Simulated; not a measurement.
# Pt2Cs2Br6, PBE: a self-consistent calculation at fixed positions

Program: an electronic-structure code (development build), plane waves with its own PAW datasets. The cell is a known structure type with other elements put in, at an estimated volume. It was generated, and needn't be a real material.

## Input

Lengths are in Å, energies in eV and positions fractional. Keys for the starting density, mixing and convergence are left out.

```yaml
crystal:
  lattice:
    - [3.754177, 6.502423, 0.0]
    - [-3.754177, 6.502423, 0.0]
    - [0.0, 0.0, 6.4133]
  atoms:
    - { symbol: Pt, position: [0.0, 0.0, 0.0] }
    - { symbol: Pt, position: [0.0, 0.0, 0.5] }
    - { symbol: Cs, position: [0.3333, 0.3334, 0.75] }
    - { symbol: Cs, position: [0.6666, 0.6667, 0.25] }
    - { symbol: Br, position: [0.157, 0.686, 0.25] }
    - { symbol: Br, position: [0.314, 0.843, 0.75] }
    - { symbol: Br, position: [0.157, 0.157, 0.25] }
    - { symbol: Br, position: [0.843, 0.314, 0.75] }
    - { symbol: Br, position: [0.686, 0.157, 0.25] }
    - { symbol: Br, position: [0.843, 0.843, 0.75] }
kpoints:
  mp_grid: { grid: [3, 3, 3], shift: [0.0, 0.0, 0.5] }
magnetization:
  spin_polarized: false
scf:
  occupations: { method: fermi_dirac }
  lower_state_search: "off"
hamiltonian:
  pseudopotentials: { kind: paw }
  xc: pbe
basis:
  ecutwfc: 420
```

## Result

- Free energy: -53093.3779 eV per cell, -5309.3378 eV per atom (its zero depends on the PAW datasets)
- Energy extrapolated to zero smearing: -53093.2364 eV per cell
- Valence electrons: 96
- k-points at the start of the run: 8
- Spin: not polarised

Electrons near each atom are the smooth valence density's integral over a sphere (radii in Å: Pt 1.40, Cs 1.40, Br 1.40). The spheres may overlap, only waves up to 11 Å⁻¹ are summed, and the values aren't ionic charges.

| Atom | Electrons |
|---|---|
| Pt 1 | 16.92 |
| Pt 2 | 16.92 |
| Cs 3 | 6.68 |
| Cs 4 | 6.68 |
| Br 5 | 6.13 |
| Br 6 | 6.13 |
| Br 7 | 6.13 |
| Br 8 | 6.13 |
| Br 9 | 6.13 |
| Br 10 | 6.13 |

Long-wave Fourier components of the smooth valence density, as its integral over the cell times exp(-iG·r), in electrons:

| h k l | d, Å | Re | Im |
|---|---|---|---|
| 0 1 0 | 6.502 | 33.4 | 0.00 |
| 1 0 0 | 6.502 | 33.4 | 0.00 |
| 1 1 0 | 6.502 | 33.4 | 0.00 |
| 0 1 1 | 4.566 | 2.10 | 0.00 |
| 0 1 -1 | 4.566 | -2.10 | 0.00 |
| 1 0 1 | 4.566 | 2.10 | 0.00 |
| 1 0 -1 | 4.566 | -2.10 | 0.00 |
| 1 1 1 | 4.566 | -2.10 | 0.00 |
| 1 1 -1 | 4.566 | 2.10 | 0.00 |
| 1 -1 0 | 3.754 | 26.4 | 0.01 |
| 1 2 0 | 3.754 | 26.4 | 0.00 |
| 2 1 0 | 3.754 | 26.4 | 0.00 |
| 0 2 0 | 3.251 | 10.1 | 0.00 |
| 2 0 0 | 3.251 | 10.1 | 0.00 |

This state isn't known to be the ground state.
